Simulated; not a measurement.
# Cs2Er2Zn2Pd6, r2SCAN: a self-consistent calculation at fixed positions

Program: an electronic-structure code (development build), plane waves with its own PAW datasets. The cell is a known structure type with other elements put in, at an estimated volume. It was generated, and needn't be a real material.

## Input

Lengths are in Å, energies in eV and positions fractional. Keys for the starting density, mixing and convergence are left out.

```yaml
crystal:
  lattice:
    - [3.895479, 0.0, 0.0]
    - [1.94774, -7.462375, 0.0]
    - [0.0, 0.0, -10.304206]
  atoms:
    - { symbol: Cs, position: [0.74476, 0.51048, 0.75] }
    - { symbol: Cs, position: [0.25524, 0.48952, 0.25] }
    - { symbol: Er, position: [0.0, 0.0, 0.0] }
    - { symbol: Er, position: [0.0, 0.0, 0.5] }
    - { symbol: Zn, position: [0.46023, 0.07954, 0.75] }
    - { symbol: Zn, position: [0.53977, 0.92046, 0.25] }
    - { symbol: Pd, position: [0.37794, 0.24412, 0.94475] }
    - { symbol: Pd, position: [0.62206, 0.75588, 0.44475] }
    - { symbol: Pd, position: [0.62206, 0.75588, 0.05525] }
    - { symbol: Pd, position: [0.37794, 0.24412, 0.55525] }
    - { symbol: Pd, position: [0.05881, 0.88238, 0.75] }
    - { symbol: Pd, position: [0.94119, 0.11762, 0.25] }
kpoints:
  mp_grid: { grid: [5, 3, 2], shift: [0.0, 0.0, 0.5] }
magnetization:
  spin_polarized: false
scf:
  occupations: { method: fermi_dirac }
  lower_state_search: standard
hamiltonian:
  pseudopotentials: { kind: paw }
  xc: r2scan
basis:
  ecutwfc: 500
```

## Result

- Free energy: -84131.5812 eV per cell, -7010.9651 eV per atom (its zero depends on the PAW datasets)
- Energy extrapolated to zero smearing: -84131.1580 eV per cell
- Valence electrons: 194
- k-points at the start of the run: 8
- Spin: not polarised

Electrons near each atom are the smooth valence density's integral over a sphere (radii in Å: Cs 1.40, Er 1.40, Zn 1.40, Pd 1.40). The spheres may overlap, only waves up to 11 Å⁻¹ are summed, and the values aren't ionic charges.

| Atom | Electrons |
|---|---|
| Cs 1 | 6.71 |
| Cs 2 | 6.71 |
| Er 3 | 20.15 |
| Er 4 | 20.15 |
| Zn 5 | 11.70 |
| Zn 6 | 11.70 |
| Pd 7 | 17.34 |
| Pd 8 | 17.34 |
| Pd 9 | 17.34 |
| Pd 10 | 17.34 |
| Pd 11 | 17.39 |
| Pd 12 | 17.39 |

Long-wave Fourier components of the smooth valence density, as its integral over the cell times exp(-iG·r), in electrons:

| h k l | d, Å | Re | Im |
|---|---|---|---|
| 0 1 0 | 7.462 | 72.8 | 0.00 |
| 0 1 1 | 6.044 | 9.85 | 0.00 |
| 0 1 -1 | 6.044 | -9.85 | 0.00 |
| 0 0 2 | 5.152 | 21.0 | 0.00 |
| 0 1 2 | 4.240 | 7.73 | 0.00 |
| 0 1 -2 | 4.240 | 7.73 | 0.00 |
| 1 0 0 | 3.769 | 0.46 | 0.00 |
| 1 1 0 | 3.769 | 0.46 | 0.00 |
| 0 2 0 | 3.731 | -0.14 | 0.00 |
| 1 1 1 | 3.540 | -18.5 | 0.00 |
| 1 1 -1 | 3.540 | 18.5 | 0.00 |
| 1 0 1 | 3.540 | 18.5 | 0.00 |
| 1 0 -1 | 3.540 | -18.5 | 0.00 |
| 0 2 1 | 3.508 | -8.19 | 0.00 |

This state isn't known to be the ground state.
